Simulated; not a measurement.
# Os2LuSi2, PBE: a self-consistent calculation at fixed positions

Program: an electronic-structure code (development build), plane waves with its own PAW datasets. The cell is strained, with displaced atoms. It was generated, and needn't be a real material.

## Input

Lengths are in Å, energies in eV and positions fractional. Keys for the starting density, mixing and convergence are left out.

```yaml
crystal:
  lattice:
    - [-0.043945, 4.199021, 0.08502]
    - [3.995072, -0.043945, -0.056766]
    - [2.04152, 1.978753, -4.58196]
  atoms:
    - { symbol: Os, position: [0.742972, 0.257108, 0.522152], spin: 2, spin_axis: [0.83604, -0.54641, -0.04971] }
    - { symbol: Os, position: [0.274654, 0.736822, 0.485201], spin: 2, spin_axis: [-0.02265, -0.99898, 0.03908] }
    - { symbol: Lu, position: [0.989029, 0.002262, 0.992766] }
    - { symbol: Si, position: [0.37832, 0.382306, 0.255279] }
    - { symbol: Si, position: [0.592834, 0.562257, 0.771589] }
kpoints:
  mp_grid: { grid: [5, 5, 4], shift: [0.0, 0.0, 0.5] }
magnetization:
  noncollinear: true
  spin_orbit: false
scf:
  occupations: { method: fermi_dirac }
hamiltonian:
  pseudopotentials: { kind: paw }
  xc: pbe
basis:
  ecutwfc: 420
```

## Result

- Free energy: -38774.8527 eV per cell, -7754.9705 eV per atom (its zero depends on the PAW datasets)
- Energy extrapolated to zero smearing: -38774.8091 eV per cell
- Valence electrons: 65
- k-points at the start of the run: 50
- Spin: spinor wavefunctions, with every site's spin moment under 0.01 μB

Electrons near each atom are the smooth valence density's integral over a sphere (radii in Å: Os 1.40, Lu 1.40, Si 1.40). The spheres may overlap, only waves up to 11 Å⁻¹ are summed, and the values aren't ionic charges.

| Atom | Electrons |
|---|---|
| Os 1 | 15.37 |
| Os 2 | 15.37 |
| Lu 3 | 22.97 |
| Si 4 | 4.57 |
| Si 5 | 4.61 |

Long-wave Fourier components of the smooth valence density, as its integral over the cell times exp(-iG·r), in electrons:

| h k l | d, Å | Re | Im |
|---|---|---|---|
| 0 0 1 | 4.592 | -3.75 | 1.51 |
| 1 0 0 | 3.877 | 14.2 | 1.21 |
| 1 0 1 | 3.758 | 16.4 | 2.23 |
| 0 1 1 | 3.700 | 21.1 | 0.40 |
| 0 1 0 | 3.625 | 14.7 | -0.81 |
| 1 -1 0 | 2.923 | 1.42 | 2.55 |
| 1 1 1 | 2.863 | 1.17 | 3.10 |
| 1 0 -1 | 2.523 | 19.2 | 0.37 |
| 1 -1 -1 | 2.522 | 29.4 | -0.12 |
| 0 1 2 | 2.463 | 11.6 | 1.31 |
| 1 1 0 | 2.439 | 29.4 | 0.39 |
| 1 0 2 | 2.426 | 17.3 | 2.12 |
| 1 1 2 | 2.421 | 28.0 | 0.95 |
| 1 -1 1 | 2.413 | 28.7 | 0.51 |

This state isn't known to be the ground state.
